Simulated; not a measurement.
# Ni2PrSi2, a composed functional: a self-consistent calculation at fixed positions

Program: an electronic-structure code (development build), plane waves with its own PAW datasets. The cell is a known structure type with other elements put in, at an estimated volume. It was generated, and needn't be a real material.

## Input

Lengths are in Å, energies in eV and positions fractional. Keys for the starting density, mixing and convergence are left out.

```yaml
crystal:
  lattice:
    - [0.0, 4.005863, 0.0]
    - [4.005863, 0.0, 0.0]
    - [2.002931, 2.002931, -4.827682]
  atoms:
    - { symbol: Ni, position: [0.75, 0.25, 0.5] }
    - { symbol: Ni, position: [0.25, 0.75, 0.5] }
    - { symbol: Pr, position: [0.0, 0.0, 0.0] }
    - { symbol: Si, position: [0.372, 0.372, 0.256] }
    - { symbol: Si, position: [0.628, 0.628, 0.744] }
kpoints:
  mp_grid: { grid: [5, 5, 4], shift: [0.5, 0.5, 0.0] }
magnetization:
  spin_polarized: false
scf:
  occupations: { method: cold, width: 0.0705 }
  lower_state_search: standard
hamiltonian:
  pseudopotentials: { kind: paw }
  xc: { exchange: r2scan, correlation: pbesol }
basis:
  ecutwfc: 500
```

## Result

- Free energy: -19943.6296 eV per cell, -3988.7259 eV per atom (its zero depends on the PAW datasets)
- Energy extrapolated to zero smearing: -19943.6292 eV per cell
- Valence electrons: 57
- k-points at the start of the run: 33
- Spin: not polarised

Electrons near each atom are the smooth valence density's integral over a sphere (radii in Å: Ni 1.38, Pr 1.40, Si 1.40). The spheres may overlap, only waves up to 11 Å⁻¹ are summed, and the values aren't ionic charges.

| Atom | Electrons |
|---|---|
| Ni 1 | 17.95 |
| Ni 2 | 17.95 |
| Pr 3 | 10.45 |
| Si 4 | 3.74 |
| Si 5 | 3.74 |

Long-wave Fourier components of the smooth valence density, as its integral over the cell times exp(-iG·r), in electrons:

| h k l | d, Å | Re | Im |
|---|---|---|---|
| 0 0 1 | 4.828 | -23.2 | 0.00 |
| 0 1 1 | 3.700 | 4.73 | 0.00 |
| 1 0 1 | 3.700 | 4.73 | 0.00 |
| 0 1 0 | 3.700 | 4.73 | 0.00 |
| 1 0 0 | 3.700 | 4.73 | 0.00 |
| 1 1 1 | 2.833 | -19.7 | 0.00 |
| 1 -1 0 | 2.833 | -19.7 | 0.00 |
| 0 1 2 | 2.509 | 4.93 | 0.00 |
| 1 0 2 | 2.509 | 4.93 | 0.00 |
| 0 1 -1 | 2.509 | 4.93 | 0.00 |
| 1 0 -1 | 2.509 | 4.93 | 0.00 |
| 1 1 2 | 2.443 | 28.2 | 0.00 |
| 1 -1 1 | 2.443 | 28.2 | 0.00 |
| 1 -1 -1 | 2.443 | 28.2 | 0.00 |

This state isn't known to be the ground state.
